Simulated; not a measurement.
# In2ZnTe4Li, PBE: a self-consistent calculation at fixed positions

Program: an electronic-structure code (development build), plane waves with its own PAW datasets. The cell is a crystal's, with a point defect. It was generated, and needn't be a real material.

## Input

Lengths are in Å, energies in eV and positions fractional. Keys for the starting density, mixing and convergence are left out.

```yaml
crystal:
  lattice:
    - [-0.001935, 6.263434, -0.023781]
    - [6.292306, -0.001935, -0.01896]
    - [3.164139, 3.154522, -6.29844]
  atoms:
    - { symbol: In, position: [0.517524, 0.513232, 0.991408] }
    - { symbol: In, position: [0.75035, 0.273181, 0.48724] }
    - { symbol: Zn, position: [0.02219, 0.015821, 0.992849] }
    - { symbol: Te, position: [0.357343, 0.366479, 0.764426] }
    - { symbol: Te, position: [0.638014, 0.119973, 0.246925] }
    - { symbol: Te, position: [0.872843, 0.889506, 0.743124] }
    - { symbol: Te, position: [0.125187, 0.637879, 0.242506] }
    - { symbol: Li, position: [0.559983, 0.757376, 0.219526] }
kpoints:
  mp_grid: { grid: [3, 3, 3], shift: [0.5, 0.0, 0.5] }
magnetization:
  spin_polarized: false
scf:
  occupations: { method: fermi_dirac }
  lower_state_search: "off"
hamiltonian:
  pseudopotentials: { kind: paw }
  xc: pbe
basis:
  ecutwfc: 420
```

## Result

- Free energy: -42640.9463 eV per cell, -5330.1183 eV per atom (its zero depends on the PAW datasets)
- Energy extrapolated to zero smearing: -42640.8898 eV per cell
- Valence electrons: 105
- k-points at the start of the run: 14
- Spin: not polarised

Electrons near each atom are the smooth valence density's integral over a sphere (radii in Å: In 1.40, Zn 1.40, Te 1.40, Li 1.40). The spheres may overlap, only waves up to 11 Å⁻¹ are summed, and the values aren't ionic charges.

| Atom | Electrons |
|---|---|
| In 1 | 11.59 |
| In 2 | 11.57 |
| Zn 3 | 11.31 |
| Te 4 | 14.22 |
| Te 5 | 14.24 |
| Te 6 | 14.18 |
| Te 7 | 14.23 |
| Li 8 | 2.77 |

Long-wave Fourier components of the smooth valence density, as its integral over the cell times exp(-iG·r), in electrons:

| h k l | d, Å | Re | Im |
|---|---|---|---|
| 0 0 1 | 6.277 | 12.9 | -2.31 |
| 0 1 1 | 5.639 | 3.82 | 10.1 |
| 1 0 1 | 5.622 | 1.76 | -10.1 |
| 0 1 0 | 5.612 | 0.85 | -8.68 |
| 1 0 0 | 5.588 | -0.65 | 11.2 |
| 1 -1 0 | 4.441 | 10.7 | 2.44 |
| 1 1 1 | 4.438 | 7.50 | -3.38 |
| 1 1 2 | 3.640 | 26.6 | -43.8 |
| 1 -1 1 | 3.627 | 26.9 | 45.3 |
| 1 -1 -1 | 3.623 | 26.0 | -43.2 |
| 1 1 0 | 3.607 | 25.7 | 36.4 |
| 0 1 2 | 3.494 | 1.80 | -11.9 |
| 1 0 2 | 3.492 | 1.51 | 5.60 |
| 0 1 -1 | 3.475 | -2.47 | 7.50 |

This state isn't known to be the ground state.
